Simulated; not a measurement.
# Ta15B20, r2SCAN: a self-consistent calculation at fixed positions

Program: an electronic-structure code (development build), plane waves with its own PAW datasets. The cell is a slab in vacuum. It was generated, and needn't be a real material.

## Input

Lengths are in Å, energies in eV and positions fractional. Keys for the starting density, mixing and convergence are left out.

```yaml
crystal:
  lattice:
    - [7.092311, 0.0, 0.0]
    - [-1.345203, 4.364099, 0.0]
    - [0.0, 0.0, 26.9389898]
  atoms:
    - { symbol: Ta, position: [0.00673, 0.114947, 0.31552779] }
    - { symbol: Ta, position: [0.977636, 0.582172, 0.39597162] }
    - { symbol: Ta, position: [0.977323, 0.078901, 0.47954373] }
    - { symbol: Ta, position: [0.950517, 0.54682, 0.56097342] }
    - { symbol: Ta, position: [0.925228, 0.031633, 0.64246233] }
    - { symbol: B, position: [0.730639, 0.717549, 0.35748107] }
    - { symbol: B, position: [0.715077, 0.197293, 0.44503583] }
    - { symbol: B, position: [0.727236, 0.697546, 0.52062697] }
    - { symbol: B, position: [0.674977, 0.145969, 0.59330231] }
    - { symbol: B, position: [0.699234, 0.621059, 0.67938176] }
    - { symbol: B, position: [0.227581, 0.95804, 0.3534897] }
    - { symbol: B, position: [0.207202, 0.447619, 0.43892991] }
    - { symbol: B, position: [0.200471, 0.907691, 0.51513155] }
    - { symbol: B, position: [0.21311, 0.399177, 0.59966341] }
    - { symbol: B, position: [0.16951, 0.836058, 0.68447221] }
    - { symbol: Ta, position: [0.354392, 0.593569, 0.35848957] }
    - { symbol: Ta, position: [0.328764, 0.971222, 0.43937669] }
    - { symbol: Ta, position: [0.323106, 0.497285, 0.52107461] }
    - { symbol: Ta, position: [0.291537, 0.966386, 0.59559279] }
    - { symbol: Ta, position: [0.295427, 0.411499, 0.68438163] }
    - { symbol: Ta, position: [0.623926, 0.173574, 0.35548495] }
    - { symbol: Ta, position: [0.617573, 0.640964, 0.43789092] }
    - { symbol: Ta, position: [0.58954, 0.158954, 0.51698658] }
    - { symbol: Ta, position: [0.609039, 0.634007, 0.59937339] }
    - { symbol: Ta, position: [0.541601, 0.061236, 0.68069335] }
    - { symbol: B, position: [0.87108, 0.547188, 0.31754655] }
    - { symbol: B, position: [0.875554, 0.030751, 0.39918526] }
    - { symbol: B, position: [0.821707, 0.469405, 0.48027703] }
    - { symbol: B, position: [0.844466, 0.018776, 0.56410607] }
    - { symbol: B, position: [0.824542, 0.480431, 0.64313902] }
    - { symbol: B, position: [0.118396, 0.649378, 0.31784179] }
    - { symbol: B, position: [0.093306, 0.159384, 0.40117441] }
    - { symbol: B, position: [0.060384, 0.601345, 0.47712087] }
    - { symbol: B, position: [0.054134, 0.091092, 0.57150877] }
    - { symbol: B, position: [0.060618, 0.572591, 0.6445255] }
kpoints:
  mp_grid: { grid: [3, 4, 1], shift: [0.5, 0.0, 0.0] }
magnetization:
  spin_polarized: false
scf:
  occupations: { method: gaussian, width: 0.2012 }
  lower_state_search: "off"
hamiltonian:
  pseudopotentials: { kind: paw }
  xc: r2scan
efield:
  axis: 3
  dipole_correction: true
  amplitude: 0.171
basis:
  ecutwfc: 500
```

## Result

- Free energy: -152298.9642 eV per cell, -4351.3990 eV per atom (its zero depends on the PAW datasets)
- Energy extrapolated to zero smearing: -152298.8372 eV per cell
- Valence electrons: 255
- k-points at the start of the run: 7
- Spin: not polarised

Electrons near each atom are the smooth valence density's integral over a sphere (radii in Å: Ta 1.40, B 1.15). The spheres may overlap, only waves up to 11 Å⁻¹ are summed, and the values aren't ionic charges.

| Atom | Electrons |
|---|---|
| Ta 1 | 11.35 |
| Ta 2 | 12.01 |
| Ta 3 | 12.02 |
| Ta 4 | 11.98 |
| Ta 5 | 11.83 |
| B 6 | 3.26 |
| B 7 | 3.59 |
| B 8 | 3.44 |
| B 9 | 3.46 |
| B 10 | 3.10 |
| B 11 | 3.42 |
| B 12 | 3.61 |
| B 13 | 3.46 |
| B 14 | 3.43 |
| B 15 | 2.97 |
| Ta 16 | 11.67 |
| Ta 17 | 11.71 |
| Ta 18 | 11.65 |
| Ta 19 | 11.81 |
| Ta 20 | 11.26 |
| Ta 21 | 11.39 |
| Ta 22 | 11.71 |
| Ta 23 | 11.94 |
| Ta 24 | 11.83 |
| Ta 25 | 11.19 |
| B 26 | 3.25 |
| B 27 | 3.75 |
| B 28 | 4.12 |
| B 29 | 4.08 |
| B 30 | 3.73 |
| B 31 | 3.50 |
| B 32 | 3.88 |
| B 33 | 3.81 |
| B 34 | 4.11 |
| B 35 | 3.66 |

Long-wave Fourier components of the smooth valence density, as the integral over the cell of the density times exp(-iG·r), in electrons:

| h k l | d, Å | Re | Im |
|---|---|---|---|
| 0 0 1 | 26.939 | -190 | 5.13 |
| 0 0 2 | 13.470 | 54.5 | -3.03 |
| 0 0 3 | 8.980 | 38.5 | -2.95 |
| 1 0 0 | 6.778 | 4.56 | -3.10 |
| 0 0 4 | 6.735 | -39.9 | 3.73 |
| 1 0 1 | 6.573 | -0.37 | -12.1 |
| 1 0 -1 | 6.573 | -5.65 | 12.7 |
| 1 0 2 | 6.054 | -0.41 | 10.5 |
| 1 0 -2 | 6.054 | 0.40 | -2.87 |
| 1 0 3 | 5.410 | -2.12 | 6.78 |
| 1 0 -3 | 5.410 | 5.63 | -11.7 |
| 0 0 5 | 5.388 | -4.34 | 2.31 |
| 1 0 4 | 4.777 | 1.84 | -16.0 |
| 1 0 -4 | 4.777 | -5.28 | 9.23 |

This state isn't known to be the ground state.
